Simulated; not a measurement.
# Tm2N6B2, r2SCAN +U: a self-consistent calculation at fixed positions

Program: an electronic-structure code (development build), plane waves with its own PAW datasets. The cell is a known structure type with other elements put in, at an estimated volume. It was generated, and needn't be a real material.

## Input

Lengths are in Å, energies in eV and positions fractional. Keys for the starting density, mixing and convergence are left out.

```yaml
crystal:
  lattice:
    - [3.72722116, 0.0, 0.0]
    - [0.0, 3.72722116, 0.0]
    - [0.0, 0.0, 7.45444232]
  atoms:
    - { symbol: Tm, position: [0.0, 0.0, 0.0], spin: 2.0 }
    - { symbol: Tm, position: [0.0, 0.0, 0.5], spin: 2.0 }
    - { symbol: "N", position: [0.0, 0.5, 0.25], spin: 0.0 }
    - { symbol: "N", position: [0.0, 0.5, 0.75], spin: 0.0 }
    - { symbol: "N", position: [0.5, 0.0, 0.25], spin: 0.0 }
    - { symbol: "N", position: [0.5, 0.0, 0.75], spin: 0.0 }
    - { symbol: "N", position: [0.5, 0.5, 0.0], spin: 0.0 }
    - { symbol: "N", position: [0.5, 0.5, 0.5], spin: 0.0 }
    - { symbol: B, position: [0.5, 0.5, 0.25], spin: 0.0 }
    - { symbol: B, position: [0.5, 0.5, 0.75], spin: 0.0 }
kpoints:
  mp_grid: { grid: [5, 5, 3], shift: [0.5, 0.5, 0.0] }
magnetization:
  spin_polarized: true
scf:
  occupations: { method: fermi_dirac }
hamiltonian:
  pseudopotentials: { kind: paw }
  xc: r2scan
  hubbard: { projectors: atomic, sites: [{ species: Tm, l: f, u_eff: 3.87 }] }
basis:
  ecutwfc: 500
```

## Result

- Free energy: -28462.8378 eV per cell, -2846.2838 eV per atom (its zero depends on the PAW datasets)
- Energy extrapolated to zero smearing: -28462.7816 eV per cell
- Valence electrons: 82
- k-points at the start of the run: 38 (the crystal's symmetry wasn't imposed)
- Spin: collinear
- Total spin moment of the cell: about -1.6 μB

Electrons near each atom are the smooth valence density's integral over a sphere (radii in Å: Tm 1.40, N 1.02, B 1.15). The spheres may overlap, only waves up to 11 Å⁻¹ are summed, and the values aren't ionic charges. The spin moments are the program's own, from other spheres that don't overlap.

| Atom | Electrons | Spin moment, μB |
|---|---|---|
| Tm 1 | 20.62 | 1.96 |
| Tm 2 | 20.62 | 1.96 |
| N 3 | 4.71 | -0.76 |
| N 4 | 4.71 | -0.76 |
| N 5 | 4.71 | -0.76 |
| N 6 | 4.71 | -0.76 |
| N 7 | 4.71 | -0.77 |
| N 8 | 4.71 | -0.77 |
| B 9 | 2.73 | 0.04 |
| B 10 | 2.73 | 0.04 |

Long-wave Fourier components of the smooth valence density, as its integral over the cell times exp(-iG·r), in electrons:

| h k l | d, Å | Re | Im |
|---|---|---|---|
| 0 0 2 | 3.727 | 23.8 | 0.00 |
| 0 1 0 | 3.727 | 23.8 | 0.00 |
| 1 0 0 | 3.727 | 23.8 | 0.00 |
| 0 1 2 | 2.635 | 24.4 | 0.00 |
| 0 1 -2 | 2.635 | 24.4 | 0.00 |
| 1 0 2 | 2.635 | 24.4 | 0.00 |
| 1 0 -2 | 2.635 | 24.4 | 0.00 |
| 1 1 0 | 2.635 | 24.3 | 0.00 |
| 1 -1 0 | 2.635 | 24.3 | 0.00 |
| 1 1 2 | 2.152 | 37.3 | 0.00 |
| 1 1 -2 | 2.152 | 37.3 | 0.00 |
| 1 -1 2 | 2.152 | 37.3 | 0.00 |
| 1 -1 -2 | 2.152 | 37.3 | 0.00 |
| 0 0 4 | 1.864 | 32.3 | 0.00 |

This state isn't known to be the ground state. An open f shell has many self-consistent states, and a run often ends in a higher one.
